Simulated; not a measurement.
# BaLa2NiO5, r2SCAN: a self-consistent calculation at fixed positions

Program: an electronic-structure code (development build), plane waves with its own PAW datasets. The cell is a known structure type with other elements put in, then strained and with its atoms displaced. It was generated, and needn't be a real material.

## Input

Lengths are in Å, energies in eV and positions fractional. Keys for the starting density, mixing and convergence are left out.

```yaml
crystal:
  lattice:
    - [-0.057658, 6.171537, 0.033957]
    - [3.947778, -0.037217, 0.027295]
    - [1.90354, 3.033819, -5.868114]
  atoms:
    - { symbol: Ba, position: [0.00946, 0.967508, 0.999128] }
    - { symbol: La, position: [0.713955, 0.207648, 0.618403] }
    - { symbol: La, position: [0.305923, 0.832239, 0.410308] }
    - { symbol: Ni, position: [0.483964, 0.48869, 0.005433] }
    - { symbol: O, position: [0.101857, 0.386855, 0.246137] }
    - { symbol: O, position: [0.571566, 0.322129, 0.304504] }
    - { symbol: O, position: [0.853743, 0.675416, 0.709662] }
    - { symbol: O, position: [0.428807, 0.645896, 0.70868] }
    - { symbol: O, position: [0.48357, 0.990479, 0.011754] }
kpoints:
  mp_grid: { grid: [4, 5, 3], shift: [0.0, 0.0, 0.5] }
magnetization:
  spin_polarized: false
scf:
  occupations: { method: fermi_dirac }
  lower_state_search: "off"
hamiltonian:
  pseudopotentials: { kind: paw }
  xc: r2scan
basis:
  ecutwfc: 500
```

## Result

- Free energy: -27193.4019 eV per cell, -3021.4891 eV per atom (its zero depends on the PAW datasets)
- Energy extrapolated to zero smearing: -27193.3124 eV per cell
- Valence electrons: 80
- k-points at the start of the run: 31
- Spin: not polarised

Electrons near each atom are the smooth valence density's integral over a sphere (radii in Å: Ba 1.40, La 1.40, Ni 1.38, O 0.95). The spheres may overlap, only waves up to 11 Å⁻¹ are summed, and the values aren't ionic charges.

| Atom | Electrons |
|---|---|
| Ba 1 | 7.33 |
| La 2 | 8.35 |
| La 3 | 8.30 |
| Ni 4 | 17.73 |
| O 5 | 5.62 |
| O 6 | 5.65 |
| O 7 | 5.70 |
| O 8 | 5.66 |
| O 9 | 5.76 |

Long-wave Fourier components of the smooth valence density, as its integral over the cell times exp(-iG·r), in electrons:

| h k l | d, Å | Re | Im |
|---|---|---|---|
| 0 0 1 | 5.898 | 11.9 | 0.14 |
| 1 0 0 | 5.493 | -21.7 | -1.20 |
| 1 0 1 | 5.442 | -21.3 | -3.63 |
| 0 1 0 | 3.759 | -12.4 | 0.40 |
| 0 1 1 | 3.727 | -16.3 | -0.23 |
| 1 -1 0 | 3.354 | 5.66 | -1.22 |
| 1 0 -1 | 3.333 | -2.32 | -2.87 |
| 1 0 2 | 3.299 | -6.99 | -4.79 |
| 1 1 1 | 3.297 | 6.34 | 4.82 |
| 2 0 1 | 3.085 | 12.7 | -2.76 |
| 0 0 2 | 2.949 | 7.30 | -3.72 |
| 1 -1 1 | 2.923 | 16.8 | 4.35 |
| 1 -1 -1 | 2.908 | 17.9 | -1.75 |
| 1 1 0 | 2.900 | 16.5 | 2.23 |

This state isn't known to be the ground state.
